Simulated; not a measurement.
# S8Ni4Tl2Ti2, PBE: a self-consistent calculation at fixed positions

Program: an electronic-structure code (development build), plane waves with its own PAW datasets. The cell is a known structure type with other elements put in, at an estimated volume. It was generated, and needn't be a real material.

## Input

Lengths are in Å, energies in eV and positions fractional. Keys for the starting density, mixing and convergence are left out.

```yaml
crystal:
  lattice:
    - [5.381448, 0.0, 0.0]
    - [2.690724, -8.814156, 0.0]
    - [0.0, 0.0, -7.197675]
  atoms:
    - { symbol: S, position: [0.862, 0.78, 0.0018] }
    - { symbol: S, position: [0.862, 0.78, 0.4982] }
    - { symbol: S, position: [0.642, 0.22, 0.9982] }
    - { symbol: S, position: [0.642, 0.22, 0.5018] }
    - { symbol: S, position: [0.458, 0.588, 0.75] }
    - { symbol: S, position: [0.046, 0.412, 0.25] }
    - { symbol: S, position: [0.269, 0.992, 0.75] }
    - { symbol: S, position: [0.261, 0.008, 0.25] }
    - { symbol: Ni, position: [0.1096, 0.7828, 0.75] }
    - { symbol: Ni, position: [0.8924, 0.2172, 0.25] }
    - { symbol: Ni, position: [0.534, 0.0, 0.0] }
    - { symbol: Ni, position: [0.534, 0.0, 0.5] }
    - { symbol: Tl, position: [0.0762, 0.3636, 0.75] }
    - { symbol: Tl, position: [0.4398, 0.6364, 0.25] }
    - { symbol: Ti, position: [0.6124, 0.7732, 0.75] }
    - { symbol: Ti, position: [0.3856, 0.2268, 0.25] }
kpoints:
  mp_grid: { grid: [4, 2, 3], shift: [0.0, 0.0, 0.0] }
magnetization:
  spin_polarized: false
scf:
  occupations: { method: fermi_dirac }
  lower_state_search: "off"
hamiltonian:
  pseudopotentials: { kind: paw }
  xc: pbe
basis:
  ecutwfc: 420
```

## Result

- Free energy: -58473.4182 eV per cell, -3654.5886 eV per atom (its zero depends on the PAW datasets)
- Energy extrapolated to zero smearing: -58473.1730 eV per cell
- Valence electrons: 170
- k-points at the start of the run: 12
- Spin: not polarised

Electrons near each atom are the smooth valence density's integral over a sphere (radii in Å: S 1.32, Ni 1.38, Tl 1.40, Ti 1.40). The spheres may overlap, only waves up to 11 Å⁻¹ are summed, and the values aren't ionic charges.

| Atom | Electrons |
|---|---|
| S 1 | 5.43 |
| S 2 | 5.43 |
| S 3 | 5.43 |
| S 4 | 5.43 |
| S 5 | 5.50 |
| S 6 | 5.50 |
| S 7 | 5.43 |
| S 8 | 5.43 |
| Ni 9 | 17.93 |
| Ni 10 | 17.93 |
| Ni 11 | 17.81 |
| Ni 12 | 17.81 |
| Tl 13 | 11.10 |
| Tl 14 | 11.10 |
| Ti 15 | 11.68 |
| Ti 16 | 11.68 |

Long-wave Fourier components of the smooth valence density, as its integral over the cell times exp(-iG·r), in electrons:

| h k l | d, Å | Re | Im |
|---|---|---|---|
| 0 1 0 | 8.814 | 35.1 | 0.00 |
| 0 1 1 | 5.575 | -41.6 | 0.00 |
| 0 1 -1 | 5.575 | 41.6 | 0.00 |
| 1 0 0 | 5.147 | -22.5 | 0.76 |
| 1 1 0 | 5.147 | -22.5 | 0.76 |
| 0 2 0 | 4.407 | -21.2 | 0.00 |
| 1 0 1 | 4.187 | 8.26 | 8.28 |
| 1 0 -1 | 4.187 | -8.26 | -8.28 |
| 1 1 1 | 4.187 | -8.26 | -8.28 |
| 1 1 -1 | 4.187 | 8.26 | 8.28 |
| 1 2 0 | 3.969 | -33.8 | 14.3 |
| 1 -1 0 | 3.969 | -33.8 | 14.3 |
| 0 2 1 | 3.759 | -27.7 | 0.00 |
| 0 2 -1 | 3.759 | 27.7 | 0.00 |

This state isn't known to be the ground state.
